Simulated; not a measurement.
# Ga4Eu2, r2SCAN: a self-consistent calculation at fixed positions

Program: an electronic-structure code (development build), plane waves with its own PAW datasets. The cell matches entry 1524859 of the Crystallography Open Database, at 1.037 times its volume per atom.

## Input

Lengths are in Å, energies in eV and positions fractional. Keys for the starting density, mixing and convergence are left out.

```yaml
crystal:
  lattice:
    - [-2.346879, 3.853599, 3.856636]
    - [4.693759, 0.0, 0.0]
    - [2.346879, 3.853599, -3.856636]
  atoms:
    - { symbol: Ga, position: [0.212, 0.157, 0.898] }
    - { symbol: Ga, position: [0.602, 0.157, 0.288] }
    - { symbol: Ga, position: [0.788, 0.843, 0.102] }
    - { symbol: Ga, position: [0.398, 0.843, 0.712] }
    - { symbol: Eu, position: [0.798, 0.548, 0.702] }
    - { symbol: Eu, position: [0.202, 0.452, 0.298] }
kpoints:
  mp_grid: { grid: [4, 5, 4], shift: [0.5, 0.0, 0.5] }
magnetization:
  spin_polarized: false
scf:
  occupations: { method: fermi_dirac }
  lower_state_search: standard
hamiltonian:
  pseudopotentials: { kind: paw }
  xc: r2scan
basis:
  ecutwfc: 500
```

## Result

- Free energy: -32710.2226 eV per cell, -5451.7038 eV per atom (its zero depends on the PAW datasets)
- Energy extrapolated to zero smearing: -32710.0645 eV per cell
- Valence electrons: 86
- k-points at the start of the run: 40 (the crystal's symmetry wasn't imposed)
- Spin: not polarised

Electrons near each atom are the smooth valence density's integral over a sphere (radii in Å: Ga 1.40, Eu 1.40). The spheres may overlap, only waves up to 11 Å⁻¹ are summed, and the values aren't ionic charges.

| Atom | Electrons |
|---|---|
| Ga 1 | 12.04 |
| Ga 2 | 12.04 |
| Ga 3 | 12.04 |
| Ga 4 | 12.04 |
| Eu 5 | 14.70 |
| Eu 6 | 14.70 |

Long-wave Fourier components of the smooth valence density, as its integral over the cell times exp(-iG·r), in electrons:

| h k l | d, Å | Re | Im |
|---|---|---|---|
| 0 0 1 | 5.452 | 4.76 | 0.00 |
| 1 0 0 | 5.452 | -4.76 | 0.00 |
| 0 1 0 | 4.010 | 0.37 | 0.00 |
| 1 -1 -1 | 4.010 | 0.37 | 0.00 |
| 1 0 -1 | 3.857 | 3.08 | 0.00 |
| 1 0 1 | 3.854 | 8.47 | 0.00 |
| 0 1 -1 | 2.779 | 21.0 | -0.01 |
| 1 1 0 | 2.779 | -21.0 | -0.01 |
| 1 -1 -2 | 2.779 | 21.0 | 0.01 |
| 2 -1 -1 | 2.779 | -21.0 | 0.01 |
| 1 1 1 | 2.779 | 31.8 | 0.01 |
| 1 -1 1 | 2.779 | 31.8 | 0.01 |
| 0 1 2 | 2.779 | 31.8 | -0.01 |
| 2 -1 0 | 2.779 | 31.8 | -0.01 |

This state isn't known to be the ground state.
